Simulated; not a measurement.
# La2Al4, BLYP: a self-consistent calculation at fixed positions

Program: an electronic-structure code (development build), plane waves with its own PAW datasets. The cell is a known structure type with other elements put in, at an estimated volume. It was generated, and needn't be a real material.

## Input

Lengths are in Å, energies in eV and positions fractional. Keys for the starting density, mixing and convergence are left out.

```yaml
crystal:
  lattice:
    - [0.0, 4.216098, 4.216098]
    - [4.216098, 0.0, 4.216098]
    - [4.216098, 4.216098, 0.0]
  atoms:
    - { symbol: La, position: [0.125, 0.125, 0.125] }
    - { symbol: La, position: [0.875, 0.875, 0.875] }
    - { symbol: Al, position: [0.5, 0.5, 0.5] }
    - { symbol: Al, position: [0.0, 0.5, 0.5] }
    - { symbol: Al, position: [0.5, 0.5, 0.0] }
    - { symbol: Al, position: [0.5, 0.0, 0.5] }
kpoints:
  mp_grid: { grid: [4, 4, 4], shift: [0.0, 0.0, 0.0] }
magnetization:
  spin_polarized: false
scf:
  occupations: { method: fermi_dirac, width: 0.0117 }
  lower_state_search: "off"
hamiltonian:
  pseudopotentials: { kind: paw }
  xc: blyp
basis:
  ecutwfc: 420
```

## Result

- Free energy: -14702.8942 eV per cell, -2450.4824 eV per atom (its zero depends on the PAW datasets)
- Energy extrapolated to zero smearing: -14702.8926 eV per cell
- Valence electrons: 34
- k-points at the start of the run: 8
- Spin: not polarised

Electrons near each atom are the smooth valence density's integral over a sphere (radii in Å: La 1.40, Al 1.40). The spheres may overlap, only waves up to 11 Å⁻¹ are summed, and the values aren't ionic charges.

| Atom | Electrons |
|---|---|
| La 1 | 8.24 |
| La 2 | 8.24 |
| Al 3 | 1.95 |
| Al 4 | 1.95 |
| Al 5 | 1.95 |
| Al 6 | 1.95 |

Long-wave Fourier components of the smooth valence density, as its integral over the cell times exp(-iG·r), in electrons:

| h k l | d, Å | Re | Im |
|---|---|---|---|
| 0 0 1 | 4.868 | 6.77 | 0.00 |
| 0 1 0 | 4.868 | 6.77 | 0.00 |
| 1 0 0 | 4.868 | 6.77 | 0.00 |
| 1 1 1 | 4.868 | -6.77 | 0.00 |
| 0 1 -1 | 2.981 | 7.75 | 0.00 |
| 1 0 -1 | 2.981 | 7.75 | 0.00 |
| 1 1 2 | 2.981 | -7.75 | 0.00 |
| 1 2 1 | 2.981 | -7.75 | 0.00 |
| 1 -1 0 | 2.981 | 7.75 | 0.00 |
| 2 1 1 | 2.981 | -7.75 | 0.00 |
| 0 1 2 | 2.542 | -4.46 | 0.00 |
| 0 2 1 | 2.542 | -4.46 | 0.00 |
| 1 0 2 | 2.542 | -4.46 | 0.00 |
| 1 1 -1 | 2.542 | 4.46 | 0.00 |

This state isn't known to be the ground state.
